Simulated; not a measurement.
# Rh2GdIn, PBE: a self-consistent calculation at fixed positions

Program: an electronic-structure code (development build), plane waves with its own PAW datasets. The cell is a known structure type with other elements put in, then strained and with its atoms displaced. It was generated, and needn't be a real material.

## Input

Lengths are in Å, energies in eV and positions fractional. Keys for the starting density, mixing and convergence are left out.

```yaml
crystal:
  lattice:
    - [-0.010521, 3.442394, 3.404272]
    - [3.216643, 0.059291, 3.33446]
    - [3.340362, 3.496302, -0.064428]
  atoms:
    - { symbol: Rh, position: [0.283288, 0.271691, 0.230813] }
    - { symbol: Rh, position: [0.759755, 0.705371, 0.75719] }
    - { symbol: Gd, position: [0.988149, 0.989009, 0.996798] }
    - { symbol: In, position: [0.530175, 0.490795, 0.478122] }
kpoints:
  mp_grid: { grid: [5, 5, 5], shift: [0.5, 0.0, 0.0] }
magnetization:
  spin_polarized: true
scf:
  occupations: { method: fermi_dirac }
hamiltonian:
  pseudopotentials: { kind: paw }
  xc: pbe
basis:
  ecutwfc: 420
```

## Result

- Free energy: -27738.2808 eV per cell, -6934.5702 eV per atom (its zero depends on the PAW datasets)
- Energy extrapolated to zero smearing: -27738.2502 eV per cell
- Valence electrons: 65
- k-points at the start of the run: 63
- Spin: collinear
- Total spin moment of the cell: about 7.1 μB

Electrons near each atom are the smooth valence density's integral over a sphere (radii in Å: Rh 1.40, Gd 1.40, In 1.40). The spheres may overlap, only waves up to 11 Å⁻¹ are summed, and the values aren't ionic charges. The spin moments are the program's own, from other spheres that don't overlap.

| Atom | Electrons | Spin moment, μB |
|---|---|---|
| Rh 1 | 16.21 | -0.01 |
| Rh 2 | 16.20 | -0.01 |
| Gd 3 | 15.93 | 6.91 |
| In 4 | 11.56 | 0.00 |

Long-wave Fourier components of the smooth valence density, as its integral over the cell times exp(-iG·r), in electrons:

| h k l | d, Å | Re | Im |
|---|---|---|---|
| 0 0 1 | 3.990 | 5.76 | -0.94 |
| 1 0 0 | 3.905 | 1.69 | 2.93 |
| 1 1 1 | 3.886 | 8.39 | 1.88 |
| 0 1 0 | 3.795 | -1.87 | -0.05 |
| 1 0 1 | 3.438 | -3.72 | 2.99 |
| 1 1 0 | 3.400 | -2.95 | 1.99 |
| 0 1 1 | 3.280 | -3.56 | 0.08 |
| 2 1 1 | 2.421 | 30.5 | -1.80 |
| 1 1 2 | 2.414 | 31.4 | 2.60 |
| 0 1 -1 | 2.414 | 30.8 | 0.50 |
| 1 0 -1 | 2.409 | 30.8 | -4.41 |
| 1 -1 0 | 2.334 | 29.6 | -4.76 |
| 1 2 1 | 2.314 | 28.5 | 2.89 |
| 1 0 2 | 2.089 | 0.58 | 0.46 |

This state isn't known to be the ground state.
